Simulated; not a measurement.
# Cs2InAgBr6, r2SCAN: a self-consistent calculation at fixed positions

Program: an electronic-structure code (development build), plane waves with its own PAW datasets. The cell is a known structure type with other elements put in, at an estimated volume. It was generated, and needn't be a real material.

## Input

Lengths are in Å, energies in eV and positions fractional. Keys for the starting density, mixing and convergence are left out.

```yaml
crystal:
  lattice:
    - [0.0, 5.36061, 5.36061]
    - [5.36061, 0.0, 5.36061]
    - [5.36061, 5.36061, 0.0]
  atoms:
    - { symbol: Cs, position: [0.25, 0.25, 0.25] }
    - { symbol: Cs, position: [0.75, 0.75, 0.75] }
    - { symbol: In, position: [0.0, 0.0, 0.0] }
    - { symbol: Ag, position: [0.5, 0.5, 0.5] }
    - { symbol: Br, position: [0.76021, 0.23979, 0.23979] }
    - { symbol: Br, position: [0.23979, 0.76021, 0.23979] }
    - { symbol: Br, position: [0.23979, 0.76021, 0.76021] }
    - { symbol: Br, position: [0.76021, 0.23979, 0.76021] }
    - { symbol: Br, position: [0.23979, 0.23979, 0.76021] }
    - { symbol: Br, position: [0.76021, 0.76021, 0.23979] }
kpoints:
  mp_grid: { grid: [3, 3, 3], shift: [0.0, 0.0, 0.0] }
magnetization:
  spin_polarized: false
scf:
  occupations: { method: fermi_dirac }
  lower_state_search: "off"
hamiltonian:
  pseudopotentials: { kind: paw }
  xc: r2scan
basis:
  ecutwfc: 500
```

## Result

- Free energy: -41358.0164 eV per cell, -4135.8016 eV per atom (its zero depends on the PAW datasets)
- Energy extrapolated to zero smearing: -41358.0158 eV per cell
- Valence electrons: 92
- k-points at the start of the run: 4
- Spin: not polarised

Electrons near each atom are the smooth valence density's integral over a sphere (radii in Å: Cs 1.40, In 1.40, Ag 1.40, Br 1.40). The spheres may overlap, only waves up to 11 Å⁻¹ are summed, and the values aren't ionic charges.

| Atom | Electrons |
|---|---|
| Cs 1 | 6.68 |
| Cs 2 | 6.68 |
| In 3 | 11.53 |
| Ag 4 | 17.91 |
| Br 5 | 6.18 |
| Br 6 | 6.18 |
| Br 7 | 6.18 |
| Br 8 | 6.18 |
| Br 9 | 6.18 |
| Br 10 | 6.18 |

Long-wave Fourier components of the smooth valence density, as its integral over the cell times exp(-iG·r), in electrons:

| h k l | d, Å | Re | Im |
|---|---|---|---|
| 0 0 1 | 6.190 | -3.79 | 0.00 |
| 0 1 0 | 6.190 | -3.79 | 0.00 |
| 1 0 0 | 6.190 | -3.79 | 0.00 |
| 1 1 1 | 6.190 | -3.79 | 0.00 |
| 0 1 1 | 5.361 | 25.5 | 0.00 |
| 1 0 1 | 5.361 | 25.5 | 0.00 |
| 1 1 0 | 5.361 | 25.5 | 0.00 |
| 0 1 -1 | 3.791 | 23.9 | 0.00 |
| 1 0 -1 | 3.791 | 23.9 | 0.00 |
| 1 1 2 | 3.791 | 23.9 | 0.00 |
| 1 2 1 | 3.791 | 23.9 | 0.00 |
| 1 -1 0 | 3.791 | 23.9 | 0.00 |
| 2 1 1 | 3.791 | 23.9 | 0.00 |
| 0 1 2 | 3.233 | -5.79 | 0.00 |

This state isn't known to be the ground state.
